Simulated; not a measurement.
# La2Si2S2P2, PBE: a self-consistent calculation at fixed positions

Program: an electronic-structure code (development build), plane waves with its own PAW datasets. The cell is a known structure type with other elements put in, at an estimated volume. It was generated, and needn't be a real material.

## Input

Lengths are in Å, energies in eV and positions fractional. Keys for the starting density, mixing and convergence are left out.

```yaml
crystal:
  lattice:
    - [4.316406, 0.0, 0.0]
    - [0.0, 4.316406, 0.0]
    - [0.0, 0.0, 8.641134]
  atoms:
    - { symbol: La, position: [0.25, 0.25, 0.1531] }
    - { symbol: La, position: [0.75, 0.75, 0.8469] }
    - { symbol: Si, position: [0.75, 0.25, 0.5] }
    - { symbol: Si, position: [0.25, 0.75, 0.5] }
    - { symbol: S, position: [0.75, 0.25, 0.0] }
    - { symbol: S, position: [0.25, 0.75, 0.0] }
    - { symbol: P, position: [0.25, 0.25, 0.626] }
    - { symbol: P, position: [0.75, 0.75, 0.374] }
kpoints:
  mp_grid: { grid: [4, 4, 2], shift: [0.0, 0.0, 0.5] }
magnetization:
  spin_polarized: false
scf:
  occupations: { method: fermi_dirac }
  lower_state_search: "off"
hamiltonian:
  pseudopotentials: { kind: paw }
  xc: pbe
basis:
  ecutwfc: 420
```

## Result

- Free energy: -17091.7370 eV per cell, -2136.4671 eV per atom (its zero depends on the PAW datasets)
- Energy extrapolated to zero smearing: -17091.6773 eV per cell
- Valence electrons: 52
- k-points at the start of the run: 6
- Spin: not polarised

Electrons near each atom are the smooth valence density's integral over a sphere (radii in Å: La 1.40, Si 1.40, S 1.32, P 1.39). The spheres may overlap, only waves up to 11 Å⁻¹ are summed, and the values aren't ionic charges.

| Atom | Electrons |
|---|---|
| La 1 | 8.54 |
| La 2 | 8.54 |
| Si 3 | 3.46 |
| Si 4 | 3.46 |
| S 5 | 5.83 |
| S 6 | 5.83 |
| P 7 | 4.64 |
| P 8 | 4.64 |

Long-wave Fourier components of the smooth valence density, as its integral over the cell times exp(-iG·r), in electrons:

| h k l | d, Å | Re | Im |
|---|---|---|---|
| 0 0 1 | 8.641 | 8.75 | 0.00 |
| 0 0 2 | 4.321 | 8.14 | 0.00 |
| 0 1 1 | 3.861 | -5.51 | 0.00 |
| 0 1 -1 | 3.861 | 5.51 | 0.00 |
| 1 0 1 | 3.861 | -5.51 | 0.00 |
| 1 0 -1 | 3.861 | 5.51 | 0.00 |
| 0 1 2 | 3.054 | -11.6 | 0.00 |
| 0 1 -2 | 3.054 | 11.6 | 0.00 |
| 1 0 2 | 3.054 | -11.6 | 0.00 |
| 1 0 -2 | 3.054 | 11.6 | 0.00 |
| 1 1 0 | 3.052 | -4.16 | 0.00 |
| 1 -1 0 | 3.052 | 4.16 | 0.00 |
| 0 0 3 | 2.880 | -1.80 | 0.00 |
| 1 1 1 | 2.878 | 1.14 | 0.00 |

This state isn't known to be the ground state.
